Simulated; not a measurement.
# In6Tb2, PBE: a self-consistent calculation at fixed positions

Program: an electronic-structure code (development build), plane waves with its own PAW datasets. The cell is strained, with displaced atoms. It was generated, and needn't be a real material.

## Input

Lengths are in Å, energies in eV and positions fractional. Keys for the starting density, mixing and convergence are left out.

```yaml
crystal:
  lattice:
    - [9.165319, 0.171755, 0.150619]
    - [0.085878, 4.536176, -0.038669]
    - [0.075309, -0.038669, 4.65001]
  atoms:
    - { symbol: In, position: [0.997478, 0.516569, 0.516477] }
    - { symbol: In, position: [0.509065, 0.494563, 0.510065] }
    - { symbol: In, position: [0.264494, 0.02831, 0.45963] }
    - { symbol: In, position: [0.752668, 0.96841, 0.503074] }
    - { symbol: In, position: [0.282709, 0.51798, 0.004545] }
    - { symbol: In, position: [0.751876, 0.4635, 0.984355] }
    - { symbol: Tb, position: [0.00584, 0.969835, 0.977572] }
    - { symbol: Tb, position: [0.493313, 0.010453, 0.009726] }
kpoints:
  mp_grid: { grid: [2, 4, 4], shift: [0.0, 0.5, 0.0] }
magnetization:
  spin_polarized: false
scf:
  occupations: { method: fermi_dirac }
  lower_state_search: "off"
hamiltonian:
  pseudopotentials: { kind: paw }
  xc: pbe
basis:
  ecutwfc: 420
```

## Result

- Free energy: -53467.3256 eV per cell, -6683.4157 eV per atom (its zero depends on the PAW datasets)
- Energy extrapolated to zero smearing: -53466.4932 eV per cell
- Valence electrons: 116
- k-points at the start of the run: 16
- Spin: not polarised

Electrons near each atom are the smooth valence density's integral over a sphere (radii in Å: In 1.40, Tb 1.40). The spheres may overlap, only waves up to 11 Å⁻¹ are summed, and the values aren't ionic charges.

| Atom | Electrons |
|---|---|
| In 1 | 11.50 |
| In 2 | 11.53 |
| In 3 | 11.52 |
| In 4 | 11.50 |
| In 5 | 11.55 |
| In 6 | 11.50 |
| Tb 7 | 16.91 |
| Tb 8 | 17.00 |

Long-wave Fourier components of the smooth valence density, as its integral over the cell times exp(-iG·r), in electrons:

| h k l | d, Å | Re | Im |
|---|---|---|---|
| 1 0 0 | 9.157 | -3.22 | -0.23 |
| 0 0 1 | 4.648 | 10.1 | 1.24 |
| 2 0 0 | 4.578 | 10.7 | 5.75 |
| 0 1 0 | 4.533 | 9.55 | 1.58 |
| 1 0 1 | 4.201 | -5.09 | 1.59 |
| 1 1 0 | 4.126 | 0.64 | 3.08 |
| 1 0 -1 | 4.090 | 2.48 | -5.53 |
| 1 -1 0 | 4.003 | 1.15 | -6.60 |
| 2 0 1 | 3.317 | 9.42 | 6.26 |
| 2 1 0 | 3.284 | 7.78 | 2.07 |
| 0 1 -1 | 3.274 | 9.43 | 2.60 |
| 0 1 1 | 3.217 | 8.04 | -2.98 |
| 2 0 -1 | 3.209 | 7.89 | -1.00 |
| 2 -1 0 | 3.162 | 7.46 | -3.66 |

This state isn't known to be the ground state.
